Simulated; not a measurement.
# B3N6LiSr4, a composed functional: a self-consistent calculation at fixed positions

Program: an electronic-structure code (development build), plane waves with its own PAW datasets. The cell is strained, with displaced atoms. It was generated, and needn't be a real material.

## Input

Lengths are in Å, energies in eV and positions fractional. Keys for the starting density, mixing and convergence are left out.

```yaml
crystal:
  lattice:
    - [-3.55814, 3.608388, 3.673847]
    - [3.497431, -3.607169, 3.611919]
    - [3.638907, 3.687935, -3.672628]
  atoms:
    - { symbol: B, position: [0.997519, 0.509712, 0.490353] }
    - { symbol: B, position: [0.473632, 0.00977, 0.481699] }
    - { symbol: B, position: [0.514501, 0.510484, 0.017131] }
    - { symbol: "N", position: [0.994079, 0.299058, 0.314493] }
    - { symbol: "N", position: [0.317441, 0.006916, 0.309555] }
    - { symbol: "N", position: [0.983925, 0.67566, 0.665122] }
    - { symbol: "N", position: [0.682016, 0.010595, 0.692405] }
    - { symbol: "N", position: [0.329354, 0.328779, 0.015962] }
    - { symbol: "N", position: [0.684495, 0.68064, 0.008928] }
    - { symbol: Li, position: [0.990763, 0.987782, 0.998938] }
    - { symbol: Sr, position: [0.496875, 0.508111, 0.510178] }
    - { symbol: Sr, position: [0.502826, 0.012964, 0.001495] }
    - { symbol: Sr, position: [0.999242, 0.001109, 0.501251] }
    - { symbol: Sr, position: [0.995237, 0.493767, 0.002242] }
kpoints:
  mp_grid: { grid: [4, 4, 4], shift: [0.0, 0.5, 0.0] }
magnetization:
  spin_polarized: false
scf:
  occupations: { method: fermi_dirac, width: 0.0428 }
  lower_state_search: "off"
hamiltonian:
  pseudopotentials: { kind: paw }
  xc:
    exchange: { pbe: { weight: 1.0, kappa: 1.196, mu: 0.2514 } }
    correlation: lyp
basis:
  ecutwfc: 420
```

## Result

- Free energy: -17290.4400 eV per cell, -1235.0314 eV per atom (its zero depends on the PAW datasets)
- Energy extrapolated to zero smearing: -17290.4400 eV per cell
- Valence electrons: 82
- k-points at the start of the run: 32
- Spin: not polarised

Electrons near each atom are the smooth valence density's integral over a sphere (radii in Å: B 1.15, N 1.02, Li 1.40, Sr 1.40). The spheres may overlap, only waves up to 11 Å⁻¹ are summed, and the values aren't ionic charges.

| Atom | Electrons |
|---|---|
| B 1 | 4.67 |
| B 2 | 4.55 |
| B 3 | 4.80 |
| N 4 | 5.14 |
| N 5 | 5.37 |
| N 6 | 5.25 |
| N 7 | 4.97 |
| N 8 | 5.18 |
| N 9 | 5.27 |
| Li 10 | 2.95 |
| Sr 11 | 8.18 |
| Sr 12 | 8.19 |
| Sr 13 | 8.18 |
| Sr 14 | 8.18 |

Long-wave Fourier components of the smooth valence density, as its integral over the cell times exp(-iG·r), in electrons:

| h k l | d, Å | Re | Im |
|---|---|---|---|
| 0 0 1 | 5.159 | 2.03 | -1.21 |
| 1 0 0 | 5.156 | 1.63 | 1.10 |
| 0 1 -1 | 5.153 | 2.12 | -0.57 |
| 1 0 -1 | 5.141 | 1.67 | 1.11 |
| 0 1 0 | 5.055 | 1.86 | -0.93 |
| 1 -1 0 | 5.044 | 2.47 | -0.82 |
| 1 -1 1 | 3.647 | -5.38 | -0.34 |
| 1 1 -1 | 3.643 | -4.68 | 0.09 |
| 1 -1 -1 | 3.567 | -4.94 | 0.42 |
| 0 1 -2 | 2.997 | -11.5 | -1.14 |
| 1 1 -2 | 2.992 | -9.93 | 0.79 |
| 1 0 1 | 2.981 | -11.3 | 0.65 |
| 1 0 -2 | 2.972 | -8.87 | -0.43 |
| 2 0 -1 | 2.970 | -10.1 | -0.75 |

This state isn't known to be the ground state.
